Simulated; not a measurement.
# LuB2Os3, HSE06: a self-consistent calculation at fixed positions

Program: an electronic-structure code (development build), plane waves with its own PAW datasets. The cell is a known structure type with other elements put in, at an estimated volume. It was generated, and needn't be a real material.

## Input

Lengths are in Å, energies in eV and positions fractional. Keys for the starting density, mixing and convergence are left out.

```yaml
crystal:
  lattice:
    - [5.6174274, 0.0, 0.0]
    - [-2.8087137, 4.86483707, 0.0]
    - [0.0, 0.0, 3.02688123]
  atoms:
    - { symbol: Lu, position: [0.0, 0.0, 0.0], spin: 0.0 }
    - { symbol: B, position: [0.3333, 0.6667, 0.0], spin: 0.0 }
    - { symbol: B, position: [0.6666, 0.3333, 0.0], spin: 0.0 }
    - { symbol: Os, position: [0.5, 0.0, 0.5], spin: 2.0 }
    - { symbol: Os, position: [0.5, 0.5, 0.5], spin: 2.0 }
    - { symbol: Os, position: [0.0, 0.5, 0.5], spin: 2.0 }
kpoints:
  mp_grid: { grid: [2, 2, 4], shift: [0, 0, 0] }
magnetization:
  spin_polarized: true
scf:
  occupations: { method: fermi_dirac }
hamiltonian:
  pseudopotentials: { kind: paw }
  xc: hse06
basis:
  ecutwfc: 420
```

## Result

The hybrid ran on the mesh above. Its free energy and density were then corrected to a 4×4×6 mesh, by adding the change that a PBE run showed between the two meshes.

- Free energy: -49203.9685 eV per cell, -8200.6614 eV per atom (its zero depends on the PAW datasets)
- Valence electrons: 79
- k-points at the start of the run: 9
- Spin: collinear
- Total spin moment of the cell: about 0.2 μB

Electrons near each atom are the smooth valence density's integral over a sphere (radii in Å: Lu 1.40, B 1.15, Os 1.40). The spheres may overlap, only waves up to 11 Å⁻¹ are summed, and the values aren't ionic charges. The spin moments are the program's own, from other spheres that don't overlap.

| Atom | Electrons | Spin moment, μB |
|---|---|---|
| Lu 1 | 22.84 | -0.01 |
| B 2 | 3.23 | -0.01 |
| B 3 | 3.23 | -0.01 |
| Os 4 | 15.12 | 0.06 |
| Os 5 | 15.12 | 0.06 |
| Os 6 | 15.12 | 0.06 |

Long-wave Fourier components of the smooth valence density, as its integral over the cell times exp(-iG·r), in electrons:

| h k l | d, Å | Re | Im |
|---|---|---|---|
| 0 1 0 | 4.865 | 6.20 | 0.00 |
| 1 0 0 | 4.865 | 6.20 | 0.00 |
| 1 -1 0 | 4.865 | 6.20 | 0.00 |
| 0 0 1 | 3.027 | -7.43 | 0.00 |
| 1 1 0 | 2.809 | 10.3 | 0.00 |
| 1 -2 0 | 2.809 | 10.3 | 0.00 |
| 2 -1 0 | 2.809 | 10.3 | 0.00 |
| 0 1 1 | 2.570 | 22.0 | 0.00 |
| 0 1 -1 | 2.570 | 22.0 | 0.00 |
| 1 0 1 | 2.570 | 22.0 | 0.00 |
| 1 0 -1 | 2.570 | 22.0 | 0.00 |
| 1 -1 1 | 2.570 | 22.0 | 0.00 |
| 1 -1 -1 | 2.570 | 22.0 | 0.00 |
| 0 2 0 | 2.432 | 34.9 | 0.00 |

This state isn't known to be the ground state.
